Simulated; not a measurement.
# Lu2V2O7, r2SCAN: a self-consistent calculation at fixed positions

Program: an electronic-structure code (development build), plane waves with its own PAW datasets. The cell is a crystal's, with a point defect. It was generated, and needn't be a real material.

## Input

Lengths are in Å, energies in eV and positions fractional. Keys for the starting density, mixing and convergence are left out.

```yaml
crystal:
  lattice:
    - [-3.49985, 3.507187, 3.141763]
    - [3.49685, -3.491137, 3.12039]
    - [3.506247, 3.497535, -3.123756]
  atoms:
    - { symbol: Lu, position: [0.88441, 0.126336, 0.753425] }
    - { symbol: Lu, position: [0.122664, 0.873526, 0.251388] }
    - { symbol: V, position: [0.629914, 0.375668, 0.252979] }
    - { symbol: V, position: [0.380204, 0.631577, 0.758509] }
    - { symbol: O, position: [0.651277, 0.214884, 0.442618] }
    - { symbol: O, position: [0.203005, 0.275398, 0.574316] }
    - { symbol: O, position: [0.272208, 0.20352, 0.066319] }
    - { symbol: O, position: [0.218025, 0.641152, 0.944765] }
    - { symbol: O, position: [0.354087, 0.798992, 0.571392] }
    - { symbol: O, position: [0.738412, 0.80466, 0.9402] }
    - { symbol: O, position: [0.787042, 0.725812, 0.427146] }
kpoints:
  mp_grid: { grid: [4, 4, 4], shift: [0.0, 0.5, 0.0] }
magnetization:
  spin_polarized: false
scf:
  occupations: { method: fermi_dirac, width: 0.0937 }
  lower_state_search: "off"
hamiltonian:
  pseudopotentials: { kind: paw }
  xc: r2scan
basis:
  ecutwfc: 500
```

## Result

- Free energy: -39316.1335 eV per cell, -3574.1940 eV per atom (its zero depends on the PAW datasets)
- Energy extrapolated to zero smearing: -39316.1319 eV per cell
- Valence electrons: 118
- k-points at the start of the run: 32
- Spin: not polarised

Electrons near each atom are the smooth valence density's integral over a sphere (radii in Å: Lu 1.40, V 1.40, O 0.95). The spheres may overlap, only waves up to 11 Å⁻¹ are summed, and the values aren't ionic charges.

| Atom | Electrons |
|---|---|
| Lu 1 | 22.82 |
| Lu 2 | 22.84 |
| V 3 | 14.53 |
| V 4 | 15.39 |
| O 5 | 5.82 |
| O 6 | 5.81 |
| O 7 | 5.80 |
| O 8 | 5.84 |
| O 9 | 5.80 |
| O 10 | 5.81 |
| O 11 | 5.82 |

Long-wave Fourier components of the smooth valence density, as the integral over the cell of the density times exp(-iG·r), in electrons:

| h k l | d, Å | Re | Im |
|---|---|---|---|
| 0 0 1 | 4.957 | -3.92 | 2.01 |
| 1 -1 0 | 4.948 | 5.71 | 2.41 |
| 1 0 0 | 4.681 | 12.1 | -5.17 |
| 1 0 -1 | 4.670 | 11.2 | -5.79 |
| 0 1 0 | 4.666 | 15.7 | 4.21 |
| 0 1 -1 | 4.657 | -11.2 | 4.67 |
| 1 -1 1 | 3.502 | -56.1 | 2.27 |
| 1 -1 -1 | 3.502 | 65.0 | 4.33 |
| 1 1 -1 | 3.131 | -5.35 | 3.04 |
| 1 0 1 | 2.808 | -4.12 | -3.66 |
| 2 -1 0 | 2.805 | -0.98 | 5.20 |
| 0 1 1 | 2.804 | 7.55 | 3.06 |
| 2 -1 -1 | 2.803 | 2.77 | 1.88 |
| 1 0 -2 | 2.801 | -0.47 | -2.98 |

This state isn't known to be the ground state.
